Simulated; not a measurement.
# CoGa5Sr, a composed functional: a self-consistent calculation at fixed positions

Program: an electronic-structure code (development build), plane waves with its own PAW datasets. The cell is a known structure type with other elements put in, then strained and with its atoms displaced. It was generated, and needn't be a real material.

## Input

Lengths are in Å, energies in eV and positions fractional. Keys for the starting density, mixing and convergence are left out.

```yaml
crystal:
  lattice:
    - [4.186663, 0.033527, 0.054818]
    - [0.033527, 4.287672, -0.066868]
    - [0.087071, -0.106211, 6.510653]
  atoms:
    - { symbol: Co, position: [0.99936, 0.982387, 0.492773] }
    - { symbol: Ga, position: [0.50118, 0.517901, 0.051296] }
    - { symbol: Sr, position: [0.048408, 0.003227, 0.964743] }
    - { symbol: Ga, position: [0.977277, 0.561188, 0.263856] }
    - { symbol: Ga, position: [0.477178, 0.977282, 0.29582] }
    - { symbol: Ga, position: [0.036078, 0.473863, 0.662108] }
    - { symbol: Ga, position: [0.434291, 0.970814, 0.668023] }
kpoints:
  mp_grid: { grid: [4, 4, 3], shift: [0.0, 0.5, 0.0] }
magnetization:
  spin_polarized: false
scf:
  occupations: { method: fermi_dirac, width: 0.1302 }
  lower_state_search: "off"
hamiltonian:
  pseudopotentials: { kind: paw }
  xc: { exchange: { slater: 0.25, b88: 0.75 }, correlation: lyp }
basis:
  ecutwfc: 420
```

## Result

- Free energy: -27439.7524 eV per cell, -3919.9646 eV per atom (its zero depends on the PAW datasets)
- Energy extrapolated to zero smearing: -27439.6669 eV per cell
- Valence electrons: 92
- k-points at the start of the run: 24
- Spin: not polarised

Electrons near each atom are the smooth valence density's integral over a sphere (radii in Å: Co 1.39, Ga 1.40, Sr 1.40). The spheres may overlap, only waves up to 11 Å⁻¹ are summed, and the values aren't ionic charges.

| Atom | Electrons |
|---|---|
| Co 1 | 17.23 |
| Ga 2 | 12.29 |
| Sr 3 | 8.46 |
| Ga 4 | 12.36 |
| Ga 5 | 12.38 |
| Ga 6 | 12.21 |
| Ga 7 | 12.48 |

Long-wave Fourier components of the smooth valence density, as its integral over the cell times exp(-iG·r), in electrons:

| h k l | d, Å | Re | Im |
|---|---|---|---|
| 0 0 1 | 6.506 | -13.0 | -5.41 |
| 0 1 0 | 4.286 | 11.2 | 8.39 |
| 1 0 0 | 4.185 | 10.8 | -8.44 |
| 0 1 -1 | 3.633 | -24.6 | -5.05 |
| 1 0 1 | 3.564 | -10.8 | 5.42 |
| 0 1 1 | 3.527 | -13.8 | 2.30 |
| 1 0 -1 | 3.478 | -22.2 | -1.82 |
| 0 0 2 | 3.253 | -1.12 | -12.1 |
| 1 1 0 | 3.019 | -8.16 | -6.11 |
| 1 -1 0 | 2.970 | -8.15 | -4.89 |
| 1 -1 1 | 2.745 | 6.50 | -0.05 |
| 1 1 -1 | 2.742 | 7.58 | -1.36 |
| 1 1 1 | 2.735 | 14.6 | -0.62 |
| 1 -1 -1 | 2.660 | 16.0 | 1.52 |

This state isn't known to be the ground state.
